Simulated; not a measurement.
# B2Tl6P4, BLYP: a self-consistent calculation at fixed positions

Program: an electronic-structure code (development build), plane waves with its own PAW datasets. The cell is a known structure type with other elements put in, at an estimated volume, with no exact symmetry. It was generated, and needn't be a real material.

## Input

Lengths are in Å, energies in eV and positions fractional. Keys for the starting density, mixing and convergence are left out.

```yaml
crystal:
  lattice:
    - [4.37497876, 4.20214307, 0.04435717]
    - [4.59500806, -4.42941996, 0.03193448]
    - [3.03722038, -0.09061614, -8.13344553]
  atoms:
    - { symbol: B, position: [0.210031, 0.757576, 0.757768] }
    - { symbol: B, position: [0.796045, 0.25035, 0.214063] }
    - { symbol: Tl, position: [0.162836, 0.873358, 0.24532] }
    - { symbol: Tl, position: [0.830798, 0.1833, 0.734208] }
    - { symbol: P, position: [0.141627, 0.69427, 0.609902] }
    - { symbol: P, position: [0.33831, 0.924279, 0.852266] }
    - { symbol: P, position: [0.891217, 0.365082, 0.350566] }
    - { symbol: P, position: [0.665763, 0.091141, 0.133453] }
    - { symbol: Tl, position: [0.350436, 0.232342, 0.493785] }
    - { symbol: Tl, position: [0.769768, 0.646475, 0.020764] }
    - { symbol: Tl, position: [0.660469, 0.757452, 0.515778] }
    - { symbol: Tl, position: [0.270998, 0.296976, 0.964718] }
kpoints:
  mp_grid: { grid: [3, 3, 3], shift: [0.0, 0.0, 0.5] }
magnetization:
  spin_polarized: false
scf:
  occupations: { method: gaussian, width: 0.1476 }
  lower_state_search: "off"
hamiltonian:
  pseudopotentials: { kind: paw }
  xc: blyp
basis:
  ecutwfc: 420
```

## Result

- Free energy: -72180.9274 eV per cell, -6015.0773 eV per atom (its zero depends on the PAW datasets)
- Energy extrapolated to zero smearing: -72180.9232 eV per cell
- Valence electrons: 104
- k-points at the start of the run: 14
- Spin: not polarised

Electrons near each atom are the smooth valence density's integral over a sphere (radii in Å: B 1.15, Tl 1.40, P 1.39). The spheres may overlap, only waves up to 11 Å⁻¹ are summed, and the values aren't ionic charges.

| Atom | Electrons |
|---|---|
| B 1 | 3.38 |
| B 2 | 3.30 |
| Tl 3 | 11.21 |
| Tl 4 | 11.18 |
| P 5 | 4.92 |
| P 6 | 4.65 |
| P 7 | 4.65 |
| P 8 | 4.76 |
| Tl 9 | 11.20 |
| Tl 10 | 11.20 |
| Tl 11 | 11.20 |
| Tl 12 | 11.24 |

Long-wave Fourier components of the smooth valence density, as its integral over the cell times exp(-iG·r), in electrons:

| h k l | d, Å | Re | Im |
|---|---|---|---|
| 0 0 1 | 8.159 | -0.81 | 1.26 |
| 0 1 0 | 6.171 | 7.07 | -3.43 |
| 1 0 0 | 5.890 | 1.49 | 0.06 |
| 0 1 1 | 5.657 | 2.10 | -3.44 |
| 1 0 1 | 5.423 | 3.22 | -2.11 |
| 0 1 -1 | 4.414 | -10.7 | -0.64 |
| 1 1 1 | 4.405 | -3.94 | -1.26 |
| 1 0 -1 | 4.316 | 7.65 | 2.03 |
| 1 -1 0 | 4.312 | 6.82 | -8.21 |
| 1 1 0 | 4.212 | -8.89 | -4.19 |
| 0 0 2 | 4.080 | 11.6 | -2.68 |
| 0 1 2 | 3.884 | -8.83 | -0.16 |
| 1 -1 -1 | 3.818 | 14.5 | -2.96 |
| 1 -1 1 | 3.807 | -11.4 | -5.13 |

This state isn't known to be the ground state.
